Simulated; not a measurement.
# I2Br4Cs2Ti, r2SCAN: a self-consistent calculation at fixed positions

Program: an electronic-structure code (development build), plane waves with its own PAW datasets. The cell is a known structure type with other elements put in, then strained and with its atoms displaced. It was generated, and needn't be a real material.

## Input

Lengths are in Å, energies in eV and positions fractional. Keys for the starting density, mixing and convergence are left out.

```yaml
crystal:
  lattice:
    - [-4.016732, 4.059128, 4.463407]
    - [4.05575, -4.014339, 4.458178]
    - [4.066097, 4.063704, -4.422826]
  atoms:
    - { symbol: I, position: [0.338234, 0.345732, 0.992968] }
    - { symbol: I, position: [0.615022, 0.641077, 0.984851] }
    - { symbol: Br, position: [0.188084, 0.17167, 0.384945] }
    - { symbol: Br, position: [0.194337, 0.777896, 0.963788] }
    - { symbol: Br, position: [0.812658, 0.804116, 0.60115] }
    - { symbol: Br, position: [0.790584, 0.194123, 0.99877] }
    - { symbol: Cs, position: [0.749164, 0.255658, 0.506789] }
    - { symbol: Cs, position: [0.249021, 0.759863, 0.504108] }
    - { symbol: Ti, position: [0.991946, 0.99545, 0.006016] }
kpoints:
  mp_grid: { grid: [3, 3, 3], shift: [0.5, 0.0, 0.0] }
magnetization:
  spin_polarized: false
scf:
  occupations: { method: fermi_dirac }
  lower_state_search: "off"
hamiltonian:
  pseudopotentials: { kind: paw }
  xc: r2scan
basis:
  ecutwfc: 500
```

## Result

- Free energy: -40114.4103 eV per cell, -4457.1567 eV per atom (its zero depends on the PAW datasets)
- Energy extrapolated to zero smearing: -40114.3959 eV per cell
- Valence electrons: 92
- k-points at the start of the run: 14
- Spin: not polarised

Electrons near each atom are the smooth valence density's integral over a sphere (radii in Å: I 1.40, Br 1.40, Cs 1.40, Ti 1.40). The spheres may overlap, only waves up to 11 Å⁻¹ are summed, and the values aren't ionic charges.

| Atom | Electrons |
|---|---|
| I 1 | 15.20 |
| I 2 | 15.20 |
| Br 3 | 6.30 |
| Br 4 | 6.22 |
| Br 5 | 6.24 |
| Br 6 | 6.25 |
| Cs 7 | 6.68 |
| Cs 8 | 6.69 |
| Ti 9 | 11.33 |

Long-wave Fourier components of the smooth valence density, as its integral over the cell times exp(-iG·r), in electrons:

| h k l | d, Å | Re | Im |
|---|---|---|---|
| 1 0 0 | 6.036 | -0.84 | -2.08 |
| 0 1 0 | 6.031 | 0.29 | 0.25 |
| 1 0 -1 | 5.980 | -2.66 | -0.90 |
| 0 1 -1 | 5.976 | -0.01 | 1.10 |
| 0 0 1 | 5.778 | 28.8 | 3.03 |
| 1 -1 0 | 5.708 | 27.9 | 2.07 |
| 1 1 -1 | 4.460 | 10.7 | 0.81 |
| 1 -1 1 | 4.061 | 29.0 | 4.11 |
| 1 -1 -1 | 4.061 | 28.8 | 4.26 |
| 1 1 0 | 3.554 | 13.1 | -0.07 |
| 2 0 -1 | 3.516 | 12.3 | 0.24 |
| 0 2 -1 | 3.513 | 10.1 | 0.61 |
| 1 1 -2 | 3.508 | 10.3 | 0.49 |
| 1 0 1 | 3.393 | -10.0 | -2.90 |

This state isn't known to be the ground state.
